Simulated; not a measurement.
# In8Yb2Ni2, PBE: a self-consistent calculation at fixed positions

Program: an electronic-structure code (development build), plane waves with its own PAW datasets. The cell is a slab in vacuum. It was generated, and needn't be a real material.

## Input

Lengths are in Å, energies in eV and positions fractional. Keys for the starting density, mixing and convergence are left out.

```yaml
crystal:
  lattice:
    - [8.396838, 0.0, 0.0]
    - [0.383859, 6.990521, 0.0]
    - [0.0, 0.0, 21.11993344]
  atoms:
    - { symbol: In, position: [0.123502, 0.963048, 0.57922748] }
    - { symbol: In, position: [0.109101, 0.463111, 0.59753661] }
    - { symbol: In, position: [0.23826, 0.755935, 0.46396442] }
    - { symbol: In, position: [0.903476, 0.215971, 0.50053236] }
    - { symbol: Yb, position: [0.818315, 0.776625, 0.50436182] }
    - { symbol: Yb, position: [0.273706, 0.206927, 0.44393542] }
    - { symbol: In, position: [0.435653, 0.935029, 0.5406979] }
    - { symbol: In, position: [0.637157, 0.469391, 0.40246339] }
    - { symbol: In, position: [0.634225, 0.036039, 0.41721458] }
    - { symbol: In, position: [0.46944, 0.528046, 0.52919882] }
    - { symbol: Ni, position: [0.488206, 0.758714, 0.43168891] }
    - { symbol: Ni, position: [0.618157, 0.184122, 0.52563172] }
kpoints:
  mp_grid: { grid: [2, 3, 1], shift: [0.5, 0.0, 0.0] }
magnetization:
  spin_polarized: false
scf:
  occupations: { method: methfessel_paxton, width: 0.0119 }
  lower_state_search: "off"
hamiltonian:
  pseudopotentials: { kind: paw }
  xc: pbe
efield:
  axis: 3
  dipole_correction: true
  amplitude: 0.104
basis:
  ecutwfc: 420
```

## Result

- Free energy: -84047.1710 eV per cell, -7003.9309 eV per atom (its zero depends on the PAW datasets)
- Energy extrapolated to zero smearing: -84047.1706 eV per cell
- Valence electrons: 188
- k-points at the start of the run: 3
- Spin: not polarised

Electrons near each atom are the smooth valence density's integral over a sphere (radii in Å: In 1.40, Yb 1.40, Ni 1.38). The spheres may overlap, only waves up to 11 Å⁻¹ are summed, and the values aren't ionic charges.

| Atom | Electrons |
|---|---|
| In 1 | 11.44 |
| In 2 | 11.28 |
| In 3 | 11.75 |
| In 4 | 11.50 |
| Yb 5 | 21.98 |
| Yb 6 | 21.98 |
| In 7 | 11.74 |
| In 8 | 11.45 |
| In 9 | 11.62 |
| In 10 | 11.56 |
| Ni 11 | 18.02 |
| Ni 12 | 17.63 |

Long-wave Fourier components of the smooth valence density, as its integral over the cell times exp(-iG·r), in electrons:

| h k l | d, Å | Re | Im |
|---|---|---|---|
| 0 0 1 | 21.120 | -174 | -9.65 |
| 0 0 2 | 10.560 | 136 | 16.6 |
| 1 0 0 | 8.384 | -34.1 | -1.29 |
| 1 0 1 | 7.793 | 37.8 | 19.0 |
| 1 0 -1 | 7.793 | 25.4 | -19.2 |
| 0 0 3 | 7.040 | -86.3 | -18.9 |
| 0 1 0 | 6.990 | 19.4 | 4.10 |
| 0 1 1 | 6.636 | -19.1 | -5.19 |
| 0 1 -1 | 6.636 | -20.5 | -3.54 |
| 1 0 2 | 6.566 | -32.0 | -26.4 |
| 1 0 -2 | 6.566 | -17.2 | 34.6 |
| 0 1 2 | 5.829 | 18.7 | 6.22 |
| 0 1 -2 | 5.829 | 21.6 | 3.65 |
| 1 1 0 | 5.520 | -7.33 | -4.30 |

This state isn't known to be the ground state.
